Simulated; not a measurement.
# Be2Si2, HSE06: a self-consistent calculation at fixed positions

Program: an electronic-structure code (development build), plane waves with its own PAW datasets. The cell is a known structure type with other elements put in, at an estimated volume. It was generated, and needn't be a real material.

## Input

Lengths are in Å, energies in eV and positions fractional. Keys for the starting density, mixing and convergence are left out.

```yaml
crystal:
  lattice:
    - [3.305097, 0.0, 0.0]
    - [1.652548, -4.70385, 0.0]
    - [0.0, 0.0, -3.305255]
  atoms:
    - { symbol: Be, position: [0.34572, 0.30856, 0.75] }
    - { symbol: Be, position: [0.65428, 0.69144, 0.25] }
    - { symbol: Si, position: [0.05794, 0.88412, 0.75] }
    - { symbol: Si, position: [0.94206, 0.11588, 0.25] }
kpoints:
  mp_grid: { grid: [4, 2, 3], shift: [0, 0, 0] }
magnetization:
  spin_polarized: false
scf:
  occupations: { method: gaussian, width: 0.0164 }
hamiltonian:
  pseudopotentials: { kind: paw }
  xc: hse06
basis:
  ecutwfc: 420
```

## Result

The hybrid ran on the mesh above. Its free energy and density were then corrected to a 6×4×5 mesh, by adding the change that a PBE run showed between the two meshes.

- Free energy: -1453.6118 eV per cell, -363.4030 eV per atom (its zero depends on the PAW datasets)
- Valence electrons: 12
- k-points at the start of the run: 12
- Spin: not polarised

Electrons near each atom are the smooth valence density's integral over a sphere (radii in Å: Be 1.31, Si 1.40). The spheres may overlap, only waves up to 11 Å⁻¹ are summed, and the values aren't ionic charges.

| Atom | Electrons |
|---|---|
| Be 1 | 1.67 |
| Be 2 | 1.67 |
| Si 3 | 4.20 |
| Si 4 | 4.20 |

Long-wave Fourier components of the smooth valence density, as its integral over the cell times exp(-iG·r), in electrons:

| h k l | d, Å | Re | Im |
|---|---|---|---|
| 0 1 0 | 4.704 | 2.80 | 0.00 |
| 1 1 0 | 3.118 | 1.69 | 0.00 |
| 1 0 0 | 3.118 | 1.70 | 0.00 |
| 0 1 1 | 2.704 | -0.38 | 0.00 |
| 0 1 -1 | 2.704 | 0.38 | 0.00 |
| 1 2 0 | 2.275 | 0.62 | 0.00 |
| 1 -1 0 | 2.275 | 0.64 | 0.00 |
| 1 1 1 | 2.268 | -0.32 | 0.00 |
| 1 1 -1 | 2.268 | 0.32 | 0.00 |
| 1 0 1 | 2.268 | 0.33 | 0.00 |
| 1 0 -1 | 2.268 | -0.33 | 0.00 |
| 0 2 1 | 1.916 | 0.26 | 0.00 |
| 0 2 -1 | 1.916 | -0.26 | 0.00 |
| 1 2 1 | 1.874 | 0.10 | 0.00 |

A later search on this cell and these settings reached a state 1.1 meV per atom lower, so the state above isn't the ground state.
